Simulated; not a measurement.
# I4Gd3CeO2, LDA: a self-consistent calculation at fixed positions

Program: an electronic-structure code (development build), plane waves with its own PAW datasets. The cell is a crystal's, with a point defect. It was generated, and needn't be a real material.

## Input

Lengths are in Å, energies in eV and positions fractional. Keys for the starting density, mixing and convergence are left out.

```yaml
crystal:
  lattice:
    - [-0.015948, 0.009945, 6.411018]
    - [7.360619, -0.022904, -0.018257]
    - [3.668268, 6.425783, -3.204688]
  atoms:
    - { symbol: I, position: [0.848541, 0.290606, 0.700413] }
    - { symbol: I, position: [0.151674, 0.709446, 0.303989] }
    - { symbol: I, position: [0.659268, 0.991833, 0.30816] }
    - { symbol: I, position: [0.352128, 0.011307, 0.695524] }
    - { symbol: Gd, position: [0.58327, 0.582467, 0.174772] }
    - { symbol: Ce, position: [0.410883, 0.408521, 0.824288] }
    - { symbol: Gd, position: [0.921964, 0.76347, 0.826946] }
    - { symbol: Gd, position: [0.097454, 0.23411, 0.188594] }
    - { symbol: O, position: [0.250944, 0.491236, 0.013193] }
    - { symbol: O, position: [0.748303, 0.503906, 0.996543] }
kpoints:
  mp_grid: { grid: [3, 3, 3], shift: [0.5, 0.0, 0.0] }
magnetization:
  spin_polarized: false
scf:
  occupations: { method: fermi_dirac }
  lower_state_search: "off"
hamiltonian:
  pseudopotentials: { kind: paw }
  xc: lda
basis:
  ecutwfc: 420
```

## Result

- Free energy: -64306.5219 eV per cell, -6430.6522 eV per atom (its zero depends on the PAW datasets)
- Energy extrapolated to zero smearing: -64305.0025 eV per cell
- Valence electrons: 146
- k-points at the start of the run: 14
- Spin: not polarised

Electrons near each atom are the smooth valence density's integral over a sphere (radii in Å: I 1.40, Gd 1.40, Ce 1.40, O 0.95). The spheres may overlap, only waves up to 11 Å⁻¹ are summed, and the values aren't ionic charges.

| Atom | Electrons |
|---|---|
| I 1 | 15.11 |
| I 2 | 15.12 |
| I 3 | 15.11 |
| I 4 | 15.12 |
| Gd 5 | 15.92 |
| Ce 6 | 9.35 |
| Gd 7 | 15.90 |
| Gd 8 | 15.91 |
| O 9 | 5.65 |
| O 10 | 5.62 |

Long-wave Fourier components of the smooth valence density, as its integral over the cell times exp(-iG·r), in electrons:

| h k l | d, Å | Re | Im |
|---|---|---|---|
| 0 0 1 | 6.442 | 16.0 | -6.21 |
| 0 1 0 | 6.408 | -7.68 | 2.15 |
| 0 1 1 | 6.374 | -15.4 | 7.23 |
| 1 0 0 | 5.747 | 5.26 | 1.82 |
| 1 0 -1 | 5.733 | 5.75 | -3.26 |
| 1 -1 -1 | 4.846 | -3.09 | 6.14 |
| 1 1 0 | 4.822 | -1.69 | -3.57 |
| 1 -1 0 | 3.885 | -0.64 | -0.88 |
| 1 1 -1 | 3.864 | -1.35 | 0.95 |
| 1 -1 -2 | 3.861 | -1.08 | 4.65 |
| 1 1 1 | 3.857 | 0.11 | -4.50 |
| 0 1 -1 | 3.720 | -32.2 | -3.10 |
| 0 1 2 | 3.700 | -41.4 | 6.10 |
| 0 2 1 | 3.680 | -24.4 | -4.90 |

This state isn't known to be the ground state.
